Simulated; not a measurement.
# S8P3Tl, BLYP: a self-consistent calculation at fixed positions

Program: an electronic-structure code (development build), plane waves with its own PAW datasets. The system is an isolated atom, molecule or cluster in a periodic box.

## Input

Lengths are in Å, energies in eV and positions fractional. Keys for the starting density, mixing and convergence are left out.

```yaml
crystal:
  lattice:
    - [17.73899, 0.0, 0.0]
    - [0.0, 16.807535, 0.0]
    - [0.0, 0.0, 11.691919]
  atoms:
    - { symbol: S, position: [0.583959636, 0.556599366, 0.445274064] }
    - { symbol: P, position: [0.480811172, 0.521863845, 0.483750611] }
    - { symbol: S, position: [0.474369825, 0.404105969, 0.477284579] }
    - { symbol: S, position: [0.388463608, 0.567039623, 0.369914933] }
    - { symbol: P, position: [0.345439786, 0.632742948, 0.518792485] }
    - { symbol: S, position: [0.440744984, 0.576249756, 0.631774618] }
    - { symbol: S, position: [0.242700484, 0.586000698, 0.561519641] }
    - { symbol: S, position: [0.35668616, 0.743849321, 0.511402294] }
    - { symbol: Tl, position: [0.641695421, 0.408646022, 0.599891365] }
    - { symbol: S, position: [0.757299516, 0.417576506, 0.368225382] }
    - { symbol: P, position: [0.748363078, 0.302971725, 0.37550678] }
    - { symbol: S, position: [0.649377167, 0.256150679, 0.414759782] }
kpoints:
  mp_grid: { grid: [1, 1, 1], shift: [0.0, 0.0, 0.0] }
magnetization:
  spin_polarized: false
scf:
  occupations: { method: fermi_dirac }
  lower_state_search: "off"
hamiltonian:
  pseudopotentials: { kind: paw }
  xc: blyp
basis:
  ecutwfc: 420
```

## Result

- Free energy: -21004.7313 eV per cell, -1750.3943 eV per atom (its zero depends on the PAW datasets)
- Energy extrapolated to zero smearing: -21004.5317 eV per cell
- Valence electrons: 76
- k-points at the start of the run: 1
- Spin: not polarised

Electrons near each atom are the smooth valence density's integral over a sphere (radii in Å: S 1.32, P 1.39, Tl 1.40). The spheres may overlap, only waves up to 11 Å⁻¹ are summed, and the values aren't ionic charges.

| Atom | Electrons |
|---|---|
| S 1 | 5.37 |
| P 2 | 5.54 |
| S 3 | 5.36 |
| S 4 | 5.30 |
| P 5 | 5.38 |
| S 6 | 5.35 |
| S 7 | 5.23 |
| S 8 | 5.46 |
| Tl 9 | 11.08 |
| S 10 | 5.39 |
| P 11 | 4.97 |
| S 12 | 5.33 |

Long-wave Fourier components of the smooth valence density, as its integral over the cell times exp(-iG·r), in electrons:

| h k l | d, Å | Re | Im |
|---|---|---|---|
| 1 0 0 | 17.739 | -42.9 | 6.18 |
| 0 1 0 | 16.808 | -51.4 | -3.17 |
| 1 1 0 | 12.201 | 58.8 | -4.39 |
| 1 -1 0 | 12.201 | 2.33 | -1.89 |
| 0 0 1 | 11.692 | -60.8 | -3.41 |
| 1 0 1 | 9.762 | 41.9 | -3.71 |
| 1 0 -1 | 9.762 | 28.5 | -1.45 |
| 0 1 1 | 9.598 | 34.8 | 0.53 |
| 0 1 -1 | 9.598 | 46.6 | 1.19 |
| 2 0 0 | 8.870 | -5.14 | -0.43 |
| 1 1 1 | 8.442 | -48.8 | 1.63 |
| 1 1 -1 | 8.442 | -45.0 | 3.14 |
| 1 -1 1 | 8.442 | -4.50 | 4.93 |
| 1 -1 -1 | 8.442 | -0.81 | -3.77 |

This state isn't known to be the ground state.
